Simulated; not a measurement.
# Si6Sn10, PBE: a self-consistent calculation at fixed positions

Program: an electronic-structure code (development build), plane waves with its own PAW datasets. The cell is a known structure type with other elements put in, then strained and with its atoms displaced. It was generated, and needn't be a real material.

## Input

Lengths are in Å, energies in eV and positions fractional. Keys for the starting density, mixing and convergence are left out.

```yaml
crystal:
  lattice:
    - [-0.06054, 0.045368, 5.453206]
    - [5.579215, -5.627795, 2.618611]
    - [5.362484, 5.350524, -2.742074]
  atoms:
    - { symbol: Si, position: [0.256898, 0.992178, 0.007885] }
    - { symbol: Si, position: [0.735961, 0.986159, 0.989238] }
    - { symbol: Sn, position: [0.194724, 0.870195, 0.283911] }
    - { symbol: Sn, position: [0.109475, 0.700367, 0.86887] }
    - { symbol: Sn, position: [0.774082, 0.133962, 0.687476] }
    - { symbol: Sn, position: [0.912621, 0.306133, 0.13209] }
    - { symbol: Sn, position: [0.269184, 0.290677, 0.859424] }
    - { symbol: Sn, position: [0.448529, 0.859687, 0.725356] }
    - { symbol: Sn, position: [0.722187, 0.708656, 0.128541] }
    - { symbol: Sn, position: [0.578193, 0.133787, 0.310071] }
    - { symbol: Sn, position: [0.744766, 0.504229, 0.506645] }
    - { symbol: Sn, position: [0.250229, 0.491527, 0.503845] }
    - { symbol: Si, position: [0.667258, 0.499885, 0.830406] }
    - { symbol: Si, position: [0.161959, 0.168646, 0.497879] }
    - { symbol: Si, position: [0.312106, 0.503339, 0.163444] }
    - { symbol: Si, position: [0.828184, 0.807982, 0.481104] }
kpoints:
  mp_grid: { grid: [4, 3, 3], shift: [0.0, 0.0, 0.5] }
magnetization:
  spin_polarized: false
scf:
  occupations: { method: fermi_dirac }
  lower_state_search: "off"
hamiltonian:
  pseudopotentials: { kind: paw }
  xc: pbe
basis:
  ecutwfc: 420
```

## Result

- Free energy: -64049.3173 eV per cell, -4003.0823 eV per atom (its zero depends on the PAW datasets)
- Energy extrapolated to zero smearing: -64049.1875 eV per cell
- Valence electrons: 164
- k-points at the start of the run: 19
- Spin: not polarised

Electrons near each atom are the smooth valence density's integral over a sphere (radii in Å: Si 1.40, Sn 1.40). The spheres may overlap, only waves up to 11 Å⁻¹ are summed, and the values aren't ionic charges.

| Atom | Electrons |
|---|---|
| Si 1 | 3.38 |
| Si 2 | 3.44 |
| Sn 3 | 12.26 |
| Sn 4 | 12.27 |
| Sn 5 | 12.23 |
| Sn 6 | 12.20 |
| Sn 7 | 12.22 |
| Sn 8 | 12.31 |
| Sn 9 | 12.33 |
| Sn 10 | 12.25 |
| Sn 11 | 12.38 |
| Sn 12 | 12.38 |
| Si 13 | 3.20 |
| Si 14 | 3.13 |
| Si 15 | 3.14 |
| Si 16 | 3.15 |

Long-wave Fourier components of the smooth valence density, as its integral over the cell times exp(-iG·r), in electrons:

| h k l | d, Å | Re | Im |
|---|---|---|---|
| 0 1 0 | 7.960 | -3.61 | 0.69 |
| 0 0 1 | 7.570 | -2.18 | 1.16 |
| 0 1 -1 | 5.506 | 5.58 | 5.85 |
| 0 1 1 | 5.465 | 6.21 | 3.44 |
| 1 0 -1 | 4.921 | 0.55 | 0.33 |
| 1 0 0 | 4.917 | -0.51 | 0.84 |
| 1 1 -1 | 4.855 | -1.55 | -2.55 |
| 1 1 0 | 4.837 | -2.76 | 0.69 |
| 0 2 0 | 3.980 | -12.6 | 1.13 |
| 0 0 2 | 3.785 | -11.2 | -0.14 |
| 1 -1 0 | 3.739 | -18.2 | 1.84 |
| 1 -1 -1 | 3.734 | 19.9 | 1.39 |
| 1 2 -1 | 3.648 | -19.8 | 0.61 |
| 1 2 0 | 3.635 | 16.7 | 2.61 |

This state isn't known to be the ground state.
